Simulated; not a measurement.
# F6FeIn, r2SCAN: a self-consistent calculation at fixed positions

Program: an electronic-structure code (development build), plane waves with its own PAW datasets. The cell is disordered. It was generated, and needn't be a real material.

## Input

Lengths are in Å, energies in eV and positions fractional. Keys for the starting density, mixing and convergence are left out.

```yaml
crystal:
  lattice:
    - [5.371113, -0.471886, -0.329267]
    - [-1.001103, 4.93287, -0.004488]
    - [0.578381, -0.21509, 4.874097]
  atoms:
    - { symbol: F, position: [0.38831, 0.456043, 0.497474] }
    - { symbol: F, position: [0.223951, 0.633431, 0.073275] }
    - { symbol: F, position: [0.607144, 0.706462, 0.178402] }
    - { symbol: F, position: [0.689427, 0.574092, 0.777577] }
    - { symbol: F, position: [0.002255, 0.334857, 0.811004] }
    - { symbol: F, position: [0.372429, 0.063724, 0.078047] }
    - { symbol: Fe, position: [0.808173, 0.286065, 0.322783] }
    - { symbol: In, position: [0.168439, 0.894511, 0.583127] }
kpoints:
  mp_grid: { grid: [4, 4, 4], shift: [0.0, 0.5, 0.5] }
magnetization:
  spin_polarized: false
scf:
  occupations: { method: fermi_dirac, width: 0.0561 }
  lower_state_search: "off"
hamiltonian:
  pseudopotentials: { kind: paw }
  xc: r2scan
basis:
  ecutwfc: 500
```

## Result

- Free energy: -14939.2582 eV per cell, -1867.4073 eV per atom (its zero depends on the PAW datasets)
- Energy extrapolated to zero smearing: -14939.2062 eV per cell
- Valence electrons: 71
- k-points at the start of the run: 32
- Spin: not polarised

Electrons near each atom are the smooth valence density's integral over a sphere (radii in Å: F 0.96, Fe 1.40, In 1.40). The spheres may overlap, only waves up to 11 Å⁻¹ are summed, and the values aren't ionic charges.

| Atom | Electrons |
|---|---|
| F 1 | 6.52 |
| F 2 | 6.49 |
| F 3 | 6.47 |
| F 4 | 6.49 |
| F 5 | 6.55 |
| F 6 | 6.55 |
| Fe 7 | 14.38 |
| In 8 | 10.82 |

Long-wave Fourier components of the smooth valence density, as its integral over the cell times exp(-iG·r), in electrons:

| h k l | d, Å | Re | Im |
|---|---|---|---|
| 1 0 0 | 5.176 | 0.43 | -1.38 |
| 0 0 1 | 4.897 | -3.15 | -6.59 |
| 0 1 0 | 4.821 | -10.6 | -3.07 |
| 1 -1 0 | 4.156 | -9.21 | -2.34 |
| 1 0 1 | 3.637 | 3.16 | 6.04 |
| 0 1 -1 | 3.529 | 4.90 | 6.73 |
| 1 0 -1 | 3.483 | -11.0 | -8.44 |
| 0 1 1 | 3.349 | -5.11 | 3.58 |
| 1 -1 1 | 3.302 | 2.85 | 14.7 |
| 1 1 0 | 3.118 | 12.4 | -17.9 |
| 1 -1 -1 | 3.051 | -9.36 | -5.80 |
| 1 1 -1 | 2.640 | -16.9 | 3.03 |
| 1 1 1 | 2.621 | -13.4 | -6.99 |
| 2 -1 0 | 2.605 | -19.2 | 2.33 |

This state isn't known to be the ground state.
